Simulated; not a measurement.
# I6Si2, r2SCAN: a self-consistent calculation at fixed positions

Program: an electronic-structure code (development build), plane waves with its own PAW datasets. The cell is strained, with displaced atoms. It was generated, and needn't be a real material.

## Input

Lengths are in Å, energies in eV and positions fractional. Keys for the starting density, mixing and convergence are left out.

```yaml
crystal:
  lattice:
    - [7.297298, 0.011107, -0.041348]
    - [-3.63903, 6.407462, -0.033496]
    - [-3.688299, 2.067286, 7.640056]
  atoms:
    - { symbol: I, position: [0.354088, 0.215649, 0.269877] }
    - { symbol: I, position: [0.752471, 0.928708, 0.239051] }
    - { symbol: I, position: [0.097813, 0.609743, 0.235857] }
    - { symbol: I, position: [0.57952, 0.770578, 0.728894] }
    - { symbol: I, position: [0.234784, 0.139053, 0.730916] }
    - { symbol: I, position: [0.938628, 0.398828, 0.759235] }
    - { symbol: Si, position: [0.072102, 0.9737, 0.150166] }
    - { symbol: Si, position: [0.935968, 0.050649, 0.826162] }
kpoints:
  mp_grid: { grid: [3, 3, 3], shift: [0.0, 0.5, 0.0] }
magnetization:
  spin_polarized: false
scf:
  occupations: { method: fermi_dirac }
  lower_state_search: "off"
hamiltonian:
  pseudopotentials: { kind: paw }
  xc: r2scan
basis:
  ecutwfc: 500
```

## Result

- Free energy: -46448.3911 eV per cell, -5806.0489 eV per atom (its zero depends on the PAW datasets)
- Energy extrapolated to zero smearing: -46448.3911 eV per cell
- Valence electrons: 110
- k-points at the start of the run: 14
- Spin: not polarised

Electrons near each atom are the smooth valence density's integral over a sphere (radii in Å: I 1.40, Si 1.40). The spheres may overlap, only waves up to 11 Å⁻¹ are summed, and the values aren't ionic charges.

| Atom | Electrons |
|---|---|
| I 1 | 15.30 |
| I 2 | 15.08 |
| I 3 | 15.09 |
| I 4 | 15.10 |
| I 5 | 15.16 |
| I 6 | 15.16 |
| Si 7 | 3.65 |
| Si 8 | 3.59 |

Long-wave Fourier components of the smooth valence density, as its integral over the cell times exp(-iG·r), in electrons:

| h k l | d, Å | Re | Im |
|---|---|---|---|
| 0 0 1 | 7.636 | 0.93 | 0.15 |
| 0 1 0 | 6.202 | 10.1 | -4.39 |
| 1 -1 -1 | 6.107 | 8.27 | -0.28 |
| 1 0 0 | 6.091 | 10.6 | -7.52 |
| 1 0 -1 | 5.597 | 11.8 | 3.48 |
| 0 1 1 | 5.555 | 8.03 | -3.58 |
| 1 -1 0 | 5.540 | 8.47 | 9.85 |
| 0 1 -1 | 4.308 | -7.17 | 6.39 |
| 1 -1 -2 | 4.251 | -7.53 | -6.97 |
| 1 0 1 | 4.215 | 1.51 | 1.46 |
| 0 0 2 | 3.818 | -71.9 | -5.62 |
| 1 0 -2 | 3.748 | -5.76 | 5.46 |
| 1 -1 1 | 3.710 | -10.9 | 2.62 |
| 0 1 2 | 3.698 | 2.48 | 0.65 |

This state isn't known to be the ground state.
